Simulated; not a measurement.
# Cl2O2Sc2, BLYP: a self-consistent calculation at fixed positions

Program: an electronic-structure code (development build), plane waves with its own PAW datasets. The cell is a slab in vacuum. It was generated, and needn't be a real material.

## Input

Lengths are in Å, energies in eV and positions fractional. Keys for the starting density, mixing and convergence are left out.

```yaml
crystal:
  lattice:
    - [3.420365, 0.0, 0.0]
    - [0.041779, -3.800536, 0.0]
    - [0.0, 0.0, 22.56303832]
  atoms:
    - { symbol: Cl, position: [0.73677, 0.245396, 0.37672231] }
    - { symbol: Cl, position: [0.215434, 0.705785, 0.62327769] }
    - { symbol: O, position: [0.220551, 0.721322, 0.48812387] }
    - { symbol: O, position: [0.71474, 0.218412, 0.51002307] }
    - { symbol: Sc, position: [0.222987, 0.207523, 0.46134707] }
    - { symbol: Sc, position: [0.713754, 0.712407, 0.53630578] }
kpoints:
  mp_grid: { grid: [5, 5, 1], shift: [0.5, 0.0, 0.0] }
magnetization:
  spin_polarized: false
scf:
  occupations: { method: fermi_dirac }
  lower_state_search: "off"
hamiltonian:
  pseudopotentials: { kind: paw }
  xc: blyp
efield:
  axis: 3
  dipole_correction: true
basis:
  ecutwfc: 420
```

## Result

- Free energy: -7604.2165 eV per cell, -1267.3694 eV per atom (its zero depends on the PAW datasets)
- Energy extrapolated to zero smearing: -7604.2165 eV per cell
- Valence electrons: 48
- k-points at the start of the run: 13
- Spin: not polarised

Electrons near each atom are the smooth valence density's integral over a sphere (radii in Å: Cl 1.28, O 0.95, Sc 1.40). The spheres may overlap, only waves up to 11 Å⁻¹ are summed, and the values aren't ionic charges.

| Atom | Electrons |
|---|---|
| Cl 1 | 6.22 |
| Cl 2 | 6.21 |
| O 3 | 5.88 |
| O 4 | 5.88 |
| Sc 5 | 10.27 |
| Sc 6 | 10.26 |

Long-wave Fourier components of the smooth valence density, as its integral over the cell times exp(-iG·r), in electrons:

| h k l | d, Å | Re | Im |
|---|---|---|---|
| 0 0 1 | 22.563 | -42.8 | -0.22 |
| 0 0 2 | 11.281 | 30.4 | 0.40 |
| 0 0 3 | 7.521 | -17.4 | -0.52 |
| 0 0 4 | 5.641 | 9.69 | 0.56 |
| 0 0 5 | 4.513 | -8.60 | -0.53 |
| 0 1 0 | 3.800 | -0.82 | -0.11 |
| 0 0 6 | 3.760 | 11.0 | 0.44 |
| 0 1 1 | 3.748 | -8.33 | -1.64 |
| 0 1 -1 | 3.748 | 9.34 | 1.72 |
| 0 1 2 | 3.602 | 13.8 | 2.83 |
| 0 1 -2 | 3.602 | -13.3 | -2.55 |
| 1 0 0 | 3.420 | -0.01 | -0.03 |
| 0 1 3 | 3.392 | -13.6 | -3.10 |
| 0 1 -3 | 3.392 | 11.8 | 2.45 |

This state isn't known to be the ground state.
